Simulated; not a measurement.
# O3Hf, PBE: a self-consistent calculation at fixed positions

Program: an electronic-structure code (development build), plane waves with its own PAW datasets. The cell is a known structure type with other elements put in, then strained and with its atoms displaced. It was generated, and needn't be a real material.

## Input

Lengths are in Å, energies in eV and positions fractional. Keys for the starting density, mixing and convergence are left out.

```yaml
crystal:
  lattice:
    - [3.306379, -0.011516, -0.012648]
    - [-0.011516, 3.278524, -0.000191]
    - [-0.012648, -0.000191, 3.298902]
  atoms:
    - { symbol: O, position: [0.988521, 0.483785, 0.527904] }
    - { symbol: O, position: [0.503664, 0.005946, 0.479585] }
    - { symbol: O, position: [0.494819, 0.508689, 0.001301] }
    - { symbol: Hf, position: [0.001021, 0.013819, 0.95936] }
kpoints:
  mp_grid: { grid: [5, 6, 6], shift: [0.0, 0.5, 0.0] }
magnetization:
  spin_polarized: false
scf:
  occupations: { method: methfessel_paxton, width: 0.0122 }
  lower_state_search: "off"
hamiltonian:
  pseudopotentials: { kind: paw }
  xc: pbe
basis:
  ecutwfc: 420
```

## Result

- Free energy: -17422.0400 eV per cell, -4355.5100 eV per atom (its zero depends on the PAW datasets)
- Energy extrapolated to zero smearing: -17422.0400 eV per cell
- Valence electrons: 44
- k-points at the start of the run: 90
- Spin: not polarised

Electrons near each atom are the smooth valence density's integral over a sphere (radii in Å: O 0.95, Hf 1.40). The spheres may overlap, only waves up to 11 Å⁻¹ are summed, and the values aren't ionic charges.

| Atom | Electrons |
|---|---|
| O 1 | 5.63 |
| O 2 | 5.58 |
| O 3 | 5.58 |
| Hf 4 | 24.05 |

Long-wave Fourier components of the smooth valence density, as its integral over the cell times exp(-iG·r), in electrons:

| h k l | d, Å | Re | Im |
|---|---|---|---|
| 1 0 0 | 3.306 | 13.7 | 0.17 |
| 0 0 1 | 3.299 | 13.2 | 4.84 |
| 0 1 0 | 3.279 | 13.5 | -1.98 |
| 1 0 -1 | 2.344 | 10.3 | -5.32 |
| 1 -1 0 | 2.336 | 10.6 | 1.54 |
| 1 0 1 | 2.326 | 10.1 | 4.19 |
| 0 1 -1 | 2.326 | 9.70 | -3.03 |
| 0 1 1 | 2.325 | 10.4 | 2.02 |
| 1 1 0 | 2.320 | 10.5 | -1.81 |
| 1 -1 -1 | 1.911 | 19.7 | -1.65 |
| 1 1 -1 | 1.903 | 18.9 | -3.49 |
| 1 -1 1 | 1.902 | 19.1 | 3.79 |
| 1 1 1 | 1.893 | 19.5 | 1.93 |
| 2 0 0 | 1.653 | 15.8 | 0.25 |

This state isn't known to be the ground state.
